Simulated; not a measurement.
# H6O4Li, a composed functional: a self-consistent calculation at fixed positions

Program: an electronic-structure code (development build), plane waves with its own PAW datasets. The cell is a crystal's, with a point defect. It was generated, and needn't be a real material.

## Input

Lengths are in Å, energies in eV and positions fractional. Keys for the starting density, mixing and convergence are left out.

```yaml
crystal:
  lattice:
    - [3.738704, 4.164614, -0.021356]
    - [3.661987, -4.096164, -0.058802]
    - [1.143869, -0.003284, -3.018946]
  atoms:
    - { symbol: H, position: [0.229505, 0.992345, 0.996877] }
    - { symbol: H, position: [0.018946, 0.782415, 0.997466] }
    - { symbol: H, position: [0.779384, 0.019626, 0.979496] }
    - { symbol: H, position: [0.996531, 0.214697, 0.999486] }
    - { symbol: O, position: [0.211352, 0.807309, 0.975805] }
    - { symbol: O, position: [0.801217, 0.200624, 0.992416] }
    - { symbol: Li, position: [0.648378, 0.358466, 0.473613] }
    - { symbol: H, position: [0.241658, 0.214374, 0.361686] }
    - { symbol: H, position: [0.764021, 0.76989, 0.613234] }
    - { symbol: O, position: [0.27846, 0.271961, 0.636924] }
    - { symbol: O, position: [0.727357, 0.704782, 0.410145] }
kpoints:
  mp_grid: { grid: [4, 4, 6], shift: [0.5, 0.5, 0.5] }
magnetization:
  spin_polarized: false
scf:
  occupations: { method: fermi_dirac }
  lower_state_search: "off"
hamiltonian:
  pseudopotentials: { kind: paw }
  xc: { exchange: { rpbe: 0.17, b88: 0.83 }, correlation: lyp }
basis:
  ecutwfc: 420
```

## Result

- Free energy: -2576.7215 eV per cell, -234.2474 eV per atom (its zero depends on the PAW datasets)
- Energy extrapolated to zero smearing: -2576.6455 eV per cell
- Valence electrons: 33
- k-points at the start of the run: 48
- Spin: not polarised

Electrons near each atom are the smooth valence density's integral over a sphere (radii in Å: H 0.66, O 0.95, Li 1.40). The spheres may overlap, only waves up to 11 Å⁻¹ are summed, and the values aren't ionic charges.

| Atom | Electrons |
|---|---|
| H 1 | 0.94 |
| H 2 | 0.87 |
| H 3 | 0.98 |
| H 4 | 0.80 |
| O 5 | 5.77 |
| O 6 | 5.90 |
| Li 7 | 3.50 |
| H 8 | 0.83 |
| H 9 | 1.34 |
| O 10 | 5.65 |
| O 11 | 5.83 |

Long-wave Fourier components of the smooth valence density, as its integral over the cell times exp(-iG·r), in electrons:

| h k l | d, Å | Re | Im |
|---|---|---|---|
| 1 0 0 | 5.346 | 1.64 | 1.76 |
| 0 1 0 | 5.238 | 1.76 | -2.06 |
| 1 -1 0 | 4.130 | 2.86 | -2.95 |
| 1 1 0 | 3.446 | 2.21 | -1.30 |
| 0 0 1 | 3.006 | 1.43 | 1.60 |
| 0 1 1 | 2.999 | 11.1 | 1.08 |
| 1 0 1 | 2.999 | 11.5 | -2.29 |
| 1 1 1 | 2.834 | 12.0 | -0.20 |
| 2 0 0 | 2.673 | -16.2 | -0.82 |
| 0 2 0 | 2.619 | -14.9 | 0.70 |
| 2 -1 0 | 2.575 | -6.38 | 1.12 |
| 1 -2 0 | 2.539 | -7.51 | 0.90 |
| 1 -1 -1 | 2.441 | -11.5 | 2.10 |
| 1 -1 1 | 2.420 | -12.0 | 2.64 |

This state isn't known to be the ground state.
